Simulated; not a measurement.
# CaB6, r2SCAN: a self-consistent calculation at fixed positions

Program: an electronic-structure code (development build), plane waves with its own PAW datasets. The cell is a slab in vacuum. It was generated, and needn't be a real material.

## Input

Lengths are in Å, energies in eV and positions fractional. Keys for the starting density, mixing and convergence are left out.

```yaml
crystal:
  lattice:
    - [4.169201, 0.0, 0.0]
    - [-0.017239, 4.161427, 0.0]
    - [0.0, 0.0, 19.96814941]
  atoms:
    - { symbol: Ca, position: [0.499127, 0.496852, 0.47022998] }
    - { symbol: B, position: [0.289177, 0.027377, 0.56597114] }
    - { symbol: B, position: [0.707166, 0.992841, 0.57315022] }
    - { symbol: B, position: [0.00797, 0.289261, 0.56515342] }
    - { symbol: B, position: [0.989177, 0.700483, 0.5743221] }
    - { symbol: B, position: [0.008893, 0.999243, 0.42567791] }
    - { symbol: B, position: [0.009165, 0.998869, 0.50316941] }
kpoints:
  mp_grid: { grid: [4, 4, 1], shift: [0.0, 0.5, 0.0] }
magnetization:
  spin_polarized: false
scf:
  occupations: { method: fermi_dirac, width: 0.01 }
  lower_state_search: "off"
hamiltonian:
  pseudopotentials: { kind: paw }
  xc: r2scan
efield:
  axis: 3
  dipole_correction: true
basis:
  ecutwfc: 500
```

## Result

- Free energy: -2755.6634 eV per cell, -393.6662 eV per atom (its zero depends on the PAW datasets)
- Energy extrapolated to zero smearing: -2755.6622 eV per cell
- Valence electrons: 28
- k-points at the start of the run: 8
- Spin: not polarised

Electrons near each atom are the smooth valence density's integral over a sphere (radii in Å: Ca 1.40, B 1.15). The spheres may overlap, only waves up to 11 Å⁻¹ are summed, and the values aren't ionic charges.

| Atom | Electrons |
|---|---|
| Ca 1 | 8.31 |
| B 2 | 3.30 |
| B 3 | 3.13 |
| B 4 | 3.40 |
| B 5 | 3.08 |
| B 6 | 2.59 |
| B 7 | 3.57 |

Long-wave Fourier components of the smooth valence density, as its integral over the cell times exp(-iG·r), in electrons:

| h k l | d, Å | Re | Im |
|---|---|---|---|
| 0 0 1 | 19.968 | -25.8 | 1.91 |
| 0 0 2 | 9.984 | 20.2 | -3.10 |
| 0 0 3 | 6.656 | -12.7 | 3.11 |
| 0 0 4 | 4.992 | 5.69 | -1.88 |
| 1 0 0 | 4.169 | 0.13 | -0.25 |
| 0 1 0 | 4.161 | -0.02 | -0.43 |
| 1 0 1 | 4.081 | 0.16 | 1.83 |
| 1 0 -1 | 4.081 | 0.45 | -1.28 |
| 0 1 1 | 4.074 | 0.46 | 1.95 |
| 0 1 -1 | 4.074 | 0.42 | -1.07 |
| 0 0 5 | 3.994 | -0.45 | -0.22 |
| 1 0 2 | 3.847 | -1.19 | -3.30 |
| 1 0 -2 | 3.847 | -1.62 | 2.64 |
| 0 1 2 | 3.841 | -1.55 | -3.35 |

This state isn't known to be the ground state.
